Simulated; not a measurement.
# KF3Co, a composed functional: a self-consistent calculation at fixed positions

Program: an electronic-structure code (development build), plane waves with its own PAW datasets. The cell matches entry 2310428 of the Crystallography Open Database, at 1.014 times its volume per atom.

## Input

Lengths are in Å, energies in eV and positions fractional. Keys for the starting density, mixing and convergence are left out.

```yaml
crystal:
  lattice:
    - [4.090647, 0.0, 0.0]
    - [0.0, 4.090647, 0.0]
    - [0.0, 0.0, 4.090647]
  atoms:
    - { symbol: K, position: [0.0, 0.0, 0.0] }
    - { symbol: F, position: [0.0, 0.5, 0.5] }
    - { symbol: F, position: [0.5, 0.0, 0.5] }
    - { symbol: F, position: [0.5, 0.5, 0.0] }
    - { symbol: Co, position: [0.5, 0.5, 0.5] }
kpoints:
  mp_grid: { grid: [5, 5, 5], shift: [0.0, 0.0, 0.0] }
magnetization:
  spin_polarized: false
scf:
  occupations: { method: fermi_dirac }
  lower_state_search: "off"
hamiltonian:
  pseudopotentials: { kind: paw }
  xc:
    exchange: { pbe: { weight: 1.0, kappa: 1.294, mu: 0.152 } }
    correlation: lyp
basis:
  ecutwfc: 420
```

## Result

- Free energy: -9038.9688 eV per cell, -1807.7938 eV per atom (its zero depends on the PAW datasets)
- Energy extrapolated to zero smearing: -9038.9112 eV per cell
- Valence electrons: 47
- k-points at the start of the run: 10
- Spin: not polarised

Electrons near each atom are the smooth valence density's integral over a sphere (radii in Å: K 1.40, F 0.96, Co 1.39). The spheres may overlap, only waves up to 11 Å⁻¹ are summed, and the values aren't ionic charges.

| Atom | Electrons |
|---|---|
| K 1 | 7.81 |
| F 2 | 6.68 |
| F 3 | 6.68 |
| F 4 | 6.68 |
| Co 5 | 16.55 |

Long-wave Fourier components of the smooth valence density, as its integral over the cell times exp(-iG·r), in electrons:

| h k l | d, Å | Re | Im |
|---|---|---|---|
| 0 0 1 | 4.091 | -13.9 | 0.00 |
| 0 1 0 | 4.091 | -13.9 | 0.00 |
| 1 0 0 | 4.091 | -13.9 | 0.00 |
| 0 1 1 | 2.893 | 11.7 | 0.00 |
| 0 1 -1 | 2.893 | 11.7 | 0.00 |
| 1 0 1 | 2.893 | 11.7 | 0.00 |
| 1 0 -1 | 2.893 | 11.7 | 0.00 |
| 1 1 0 | 2.893 | 11.7 | 0.00 |
| 1 -1 0 | 2.893 | 11.7 | 0.00 |
| 1 1 1 | 2.362 | 6.94 | 0.00 |
| 1 1 -1 | 2.362 | 6.94 | 0.00 |
| 1 -1 1 | 2.362 | 6.94 | 0.00 |
| 1 -1 -1 | 2.362 | 6.94 | 0.00 |
| 0 0 2 | 2.045 | 25.0 | 0.00 |

This state isn't known to be the ground state.
